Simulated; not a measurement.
# Zr4C3, r2SCAN: a self-consistent calculation at fixed positions

Program: an electronic-structure code (development build), plane waves with its own PAW datasets. The cell is a crystal's, with a point defect. It was generated, and needn't be a real material.

## Input

Lengths are in Å, energies in eV and positions fractional. Keys for the starting density, mixing and convergence are left out.

```yaml
crystal:
  lattice:
    - [-2.38552, 0.040617, 2.385027]
    - [2.45262, -4.80645, 2.370893]
    - [2.345203, 4.780267, 2.425945]
  atoms:
    - { symbol: Zr, position: [0.975509, 0.958165, 0.963117] }
    - { symbol: Zr, position: [0.992568, 0.444376, 0.465269] }
    - { symbol: Zr, position: [0.487744, 0.007309, 0.52759] }
    - { symbol: Zr, position: [0.517731, 0.472298, 0.961517] }
    - { symbol: C, position: [0.02468, 0.7834, 0.247531] }
    - { symbol: C, position: [0.490691, 0.234377, 0.216795] }
    - { symbol: C, position: [0.511566, 0.790427, 0.716545] }
kpoints:
  mp_grid: { grid: [5, 3, 3], shift: [0.0, 0.5, 0.5] }
magnetization:
  spin_polarized: false
scf:
  occupations: { method: fermi_dirac }
  lower_state_search: "off"
hamiltonian:
  pseudopotentials: { kind: paw }
  xc: r2scan
total_charge: -2
basis:
  ecutwfc: 500
```

## Result

- Free energy: -17510.2731 eV per cell, -2501.4676 eV per atom (its zero depends on the PAW datasets)
- Energy extrapolated to zero smearing: -17510.2207 eV per cell
- Valence electrons: 62
- k-points at the start of the run: 23
- Spin: not polarised

Electrons near each atom are the smooth valence density's integral over a sphere (radii in Å: Zr 1.40, C 1.06). The spheres may overlap, only waves up to 11 Å⁻¹ are summed, and the values aren't ionic charges.

| Atom | Electrons |
|---|---|
| Zr 1 | 10.49 |
| Zr 2 | 10.23 |
| Zr 3 | 10.60 |
| Zr 4 | 10.18 |
| C 5 | 3.74 |
| C 6 | 3.87 |
| C 7 | 4.08 |

Long-wave Fourier components of the smooth valence density, as its integral over the cell times exp(-iG·r), in electrons:

| h k l | d, Å | Re | Im |
|---|---|---|---|
| 0 1 0 | 5.558 | 2.35 | 0.42 |
| 0 0 1 | 5.517 | -0.12 | 0.61 |
| 0 1 -1 | 4.792 | 2.98 | -0.18 |
| 0 1 1 | 3.392 | -3.76 | 4.40 |
| 1 0 0 | 3.373 | -2.84 | 1.20 |
| 1 -1 0 | 2.901 | -0.39 | -3.59 |
| 0 2 -1 | 2.899 | 1.02 | -3.60 |
| 1 0 1 | 2.895 | -0.68 | -3.00 |
| 0 1 -2 | 2.882 | -1.20 | 0.99 |
| 1 1 0 | 2.865 | -0.40 | 2.53 |
| 1 0 -1 | 2.860 | 1.11 | 6.05 |
| 1 -1 1 | 2.790 | 15.0 | -1.73 |
| 0 2 0 | 2.779 | 13.0 | 9.31 |
| 0 0 2 | 2.759 | 12.9 | 3.36 |

This state isn't known to be the ground state.
